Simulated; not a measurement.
# Hf4CuSi4, PBE: a self-consistent calculation at fixed positions

Program: an electronic-structure code (development build), plane waves with its own PAW datasets. The cell is strained, with displaced atoms. It was generated, and needn't be a real material.

## Input

Lengths are in Å, energies in eV and positions fractional. Keys for the starting density, mixing and convergence are left out.

```yaml
crystal:
  lattice:
    - [0.064627, 3.694772, -0.015505]
    - [4.855251, -1.763845, -0.02666]
    - [-1.825941, 1.848278, -7.843855]
  atoms:
    - { symbol: Hf, position: [0.125012, 0.842038, 0.616825] }
    - { symbol: Hf, position: [0.938797, 0.180011, 0.386616] }
    - { symbol: Hf, position: [0.757963, 0.342003, 0.832511] }
    - { symbol: Hf, position: [0.240102, 0.640668, 0.161566] }
    - { symbol: Cu, position: [0.999181, 0.039026, 0.004483] }
    - { symbol: Si, position: [0.388449, 0.377042, 0.607929] }
    - { symbol: Si, position: [0.61462, 0.610702, 0.399067] }
    - { symbol: Si, position: [0.442262, 0.778255, 0.849412] }
    - { symbol: Si, position: [0.525111, 0.217433, 0.135967] }
kpoints:
  mp_grid: { grid: [5, 4, 3], shift: [0.5, 0.5, 0.0] }
magnetization:
  spin_polarized: false
scf:
  occupations: { method: fermi_dirac }
  lower_state_search: "off"
hamiltonian:
  pseudopotentials: { kind: paw }
  xc: pbe
basis:
  ecutwfc: 420
```

## Result

- Free energy: -72059.5751 eV per cell, -8006.6195 eV per atom (its zero depends on the PAW datasets)
- Energy extrapolated to zero smearing: -72059.5239 eV per cell
- Valence electrons: 139
- k-points at the start of the run: 30
- Spin: not polarised

Electrons near each atom are the smooth valence density's integral over a sphere (radii in Å: Hf 1.40, Cu 1.40, Si 1.40). The spheres may overlap, only waves up to 11 Å⁻¹ are summed, and the values aren't ionic charges.

| Atom | Electrons |
|---|---|
| Hf 1 | 24.23 |
| Hf 2 | 24.21 |
| Hf 3 | 24.17 |
| Hf 4 | 24.11 |
| Cu 5 | 19.15 |
| Si 6 | 4.12 |
| Si 7 | 4.00 |
| Si 8 | 3.83 |
| Si 9 | 4.04 |

Long-wave Fourier components of the smooth valence density, as its integral over the cell times exp(-iG·r), in electrons:

| h k l | d, Å | Re | Im |
|---|---|---|---|
| 0 0 1 | 7.849 | 5.44 | 0.66 |
| 0 1 0 | 4.761 | 9.16 | -7.15 |
| 0 1 -1 | 4.548 | -12.2 | -5.77 |
| 0 0 2 | 3.924 | 1.94 | -1.87 |
| 0 1 1 | 3.718 | -5.26 | -0.26 |
| 1 0 0 | 3.457 | 43.2 | -6.53 |
| 0 1 -2 | 3.429 | -27.2 | -1.81 |
| 1 -1 1 | 3.387 | 37.9 | -0.75 |
| 1 0 1 | 3.350 | -23.3 | 0.67 |
| 1 -1 0 | 3.267 | -17.3 | 5.35 |
| 1 0 -1 | 3.006 | 10.2 | 6.56 |
| 1 -1 2 | 2.974 | 9.33 | 7.37 |
| 1 0 2 | 2.806 | -30.9 | 1.50 |
| 1 -1 -1 | 2.745 | -36.0 | 8.27 |

This state isn't known to be the ground state.
